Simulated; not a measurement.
# Pb3Ho, a composed functional: a self-consistent calculation at fixed positions

Program: an electronic-structure code (development build), plane waves with its own PAW datasets. The cell is strained, with displaced atoms. It was generated, and needn't be a real material.

## Input

Lengths are in Å, energies in eV and positions fractional. Keys for the starting density, mixing and convergence are left out.

```yaml
crystal:
  lattice:
    - [4.848402, -0.006532, -0.001721]
    - [-0.006532, 4.787033, -0.022774]
    - [-0.001721, -0.022774, 4.809454]
  atoms:
    - { symbol: Pb, position: [0.931105, 0.539604, 0.505341] }
    - { symbol: Pb, position: [0.494367, 0.037914, 0.525657] }
    - { symbol: Pb, position: [0.58569, 0.460493, 0.997169] }
    - { symbol: Ho, position: [0.01461, 0.960935, 0.067766] }
kpoints:
  mp_grid: { grid: [4, 4, 4], shift: [0.5, 0.0, 0.5] }
magnetization:
  spin_polarized: false
scf:
  occupations: { method: methfessel_paxton, width: 0.0195 }
  lower_state_search: "off"
hamiltonian:
  pseudopotentials: { kind: paw }
  xc: { exchange: { rpw86: 0.23, pbe: 0.77 }, correlation: lda }
basis:
  ecutwfc: 420
```

## Result

- Free energy: -47477.8355 eV per cell, -11869.4589 eV per atom (its zero depends on the PAW datasets)
- Energy extrapolated to zero smearing: -47477.8353 eV per cell
- Valence electrons: 63
- k-points at the start of the run: 32
- Spin: not polarised

Electrons near each atom are the smooth valence density's integral over a sphere (radii in Å: Pb 1.40, Ho 1.40). The spheres may overlap, only waves up to 11 Å⁻¹ are summed, and the values aren't ionic charges.

| Atom | Electrons |
|---|---|
| Pb 1 | 12.22 |
| Pb 2 | 12.15 |
| Pb 3 | 12.22 |
| Ho 4 | 19.03 |

Long-wave Fourier components of the smooth valence density, as its integral over the cell times exp(-iG·r), in electrons:

| h k l | d, Å | Re | Im |
|---|---|---|---|
| 1 0 0 | 4.848 | 6.99 | 8.04 |
| 0 0 1 | 4.809 | 5.13 | -4.87 |
| 0 1 0 | 4.787 | 6.35 | 1.69 |
| 1 0 -1 | 3.416 | 7.36 | 7.22 |
| 1 0 1 | 3.413 | 5.97 | -7.42 |
| 1 -1 0 | 3.411 | 5.11 | -18.5 |
| 0 1 -1 | 3.409 | 3.01 | 6.09 |
| 1 1 0 | 3.402 | 5.97 | 0.04 |
| 0 1 1 | 3.377 | 6.57 | -3.93 |
| 1 -1 1 | 2.791 | 26.7 | -8.82 |
| 1 1 -1 | 2.787 | 31.1 | 6.21 |
| 1 -1 -1 | 2.774 | 29.1 | 3.61 |
| 1 1 1 | 2.768 | 32.2 | -6.71 |
| 2 0 0 | 2.424 | 23.6 | -2.29 |

This state isn't known to be the ground state.
